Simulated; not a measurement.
# COH4, r2SCAN: a self-consistent calculation at fixed positions

Program: an electronic-structure code (development build), plane waves with its own PAW datasets. The system is an isolated atom, molecule or cluster in a periodic box.

## Input

Lengths are in Å, energies in eV and positions fractional. Keys for the starting density, mixing and convergence are left out.

```yaml
crystal:
  lattice:
    - [13.609205, 0.0, 0.0]
    - [0.0, 13.202134, 0.0]
    - [0.0, 0.0, 12.728665]
  atoms:
    - { symbol: C, position: [0.511734297, 0.479496819, 0.485591199] }
    - { symbol: O, position: [0.449016253, 0.571678686, 0.463409934] }
    - { symbol: H, position: [0.588233674, 0.493714806, 0.456500502] }
    - { symbol: H, position: [0.473182129, 0.424462637, 0.440251404] }
    - { symbol: H, position: [0.517351206, 0.469716743, 0.559748596] }
    - { symbol: H, position: [0.411766326, 0.575537363, 0.522292803] }
kpoints:
  mp_grid: { grid: [1, 1, 1], shift: [0.0, 0.0, 0.0] }
magnetization:
  spin_polarized: false
scf:
  occupations: { method: gaussian, width: 0.0415 }
  lower_state_search: "off"
hamiltonian:
  pseudopotentials: { kind: paw }
  xc: r2scan
basis:
  ecutwfc: 500
```

## Result

- Free energy: -883.1372 eV per cell, -147.1895 eV per atom (its zero depends on the PAW datasets)
- Energy extrapolated to zero smearing: -883.1372 eV per cell
- Valence electrons: 14
- k-points at the start of the run: 1
- Spin: not polarised

Electrons near each atom are the smooth valence density's integral over a sphere (radii in Å: C 1.06, O 0.95, H 0.66). The spheres may overlap, only waves up to 11 Å⁻¹ are summed, and the values aren't ionic charges.

| Atom | Electrons |
|---|---|
| C 1 | 4.71 |
| O 2 | 5.96 |
| H 3 | 0.85 |
| H 4 | 0.92 |
| H 5 | 1.08 |
| H 6 | 1.24 |

Long-wave Fourier components of the smooth valence density, as its integral over the cell times exp(-iG·r), in electrons:

| h k l | d, Å | Re | Im |
|---|---|---|---|
| 1 0 0 | 13.609 | -13.1 | -1.65 |
| 0 1 0 | 13.202 | -12.8 | 1.95 |
| 0 0 1 | 12.729 | -13.3 | -1.96 |
| 1 1 0 | 9.476 | 13.0 | -0.38 |
| 1 -1 0 | 9.476 | 11.0 | 3.12 |
| 1 0 1 | 9.296 | 12.1 | 3.39 |
| 1 0 -1 | 9.296 | 12.8 | -0.25 |
| 0 1 1 | 9.163 | 12.6 | -0.13 |
| 0 1 -1 | 9.163 | 11.7 | -3.63 |
| 1 1 1 | 7.601 | -12.5 | -1.40 |
| 1 1 -1 | 7.601 | -12.3 | 2.16 |
| 1 -1 1 | 7.601 | -9.72 | -4.46 |
| 1 -1 -1 | 7.601 | -11.1 | -1.54 |
| 2 0 0 | 6.805 | 10.7 | 2.96 |

This state isn't known to be the ground state.
